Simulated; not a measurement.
# Hf2Zn4, r2SCAN: a self-consistent calculation at fixed positions

Program: an electronic-structure code (development build), plane waves with its own PAW datasets. The cell matches entry 7221109 of the Crystallography Open Database, at 0.989 times its volume per atom.

## Input

Lengths are in Å, energies in eV and positions fractional. Keys for the starting density, mixing and convergence are left out.

```yaml
crystal:
  lattice:
    - [0.0, 3.646227, 3.646227]
    - [3.646227, 0.0, 3.646227]
    - [3.646227, 3.646227, 0.0]
  atoms:
    - { symbol: Hf, position: [0.0, 0.0, 0.0] }
    - { symbol: Hf, position: [0.25, 0.25, 0.25] }
    - { symbol: Zn, position: [0.625, 0.625, 0.625] }
    - { symbol: Zn, position: [0.125, 0.625, 0.625] }
    - { symbol: Zn, position: [0.625, 0.625, 0.125] }
    - { symbol: Zn, position: [0.625, 0.125, 0.625] }
kpoints:
  mp_grid: { grid: [4, 4, 4], shift: [0.0, 0.0, 0.0] }
magnetization:
  spin_polarized: false
scf:
  occupations: { method: fermi_dirac, width: 0.0418 }
  lower_state_search: "off"
hamiltonian:
  pseudopotentials: { kind: paw }
  xc: r2scan
basis:
  ecutwfc: 500
```

## Result

- Free energy: -44770.2911 eV per cell, -7461.7152 eV per atom (its zero depends on the PAW datasets)
- Energy extrapolated to zero smearing: -44770.2714 eV per cell
- Valence electrons: 100
- k-points at the start of the run: 8
- Spin: not polarised

Electrons near each atom are the smooth valence density's integral over a sphere (radii in Å: Hf 1.40, Zn 1.40). The spheres may overlap, only waves up to 11 Å⁻¹ are summed, and the values aren't ionic charges.

| Atom | Electrons |
|---|---|
| Hf 1 | 23.93 |
| Hf 2 | 23.93 |
| Zn 3 | 11.60 |
| Zn 4 | 11.60 |
| Zn 5 | 11.60 |
| Zn 6 | 11.60 |

Long-wave Fourier components of the smooth valence density, as its integral over the cell times exp(-iG·r), in electrons:

| h k l | d, Å | Re | Im |
|---|---|---|---|
| 0 0 1 | 4.210 | 6.82 | -6.82 |
| 0 1 0 | 4.210 | 6.82 | -6.82 |
| 1 0 0 | 4.210 | 6.82 | -6.82 |
| 1 1 1 | 4.210 | 6.82 | 6.82 |
| 0 1 -1 | 2.578 | 30.9 | 0.00 |
| 1 0 -1 | 2.578 | 30.9 | 0.00 |
| 1 1 2 | 2.578 | 30.9 | 0.00 |
| 1 2 1 | 2.578 | 30.9 | 0.00 |
| 1 -1 0 | 2.578 | 30.9 | 0.00 |
| 2 1 1 | 2.578 | 30.9 | 0.00 |
| 0 1 2 | 2.199 | 23.2 | 23.2 |
| 0 2 1 | 2.199 | 23.2 | 23.2 |
| 1 0 2 | 2.199 | 23.2 | 23.2 |
| 1 1 -1 | 2.199 | 23.2 | -23.2 |

This state isn't known to be the ground state.
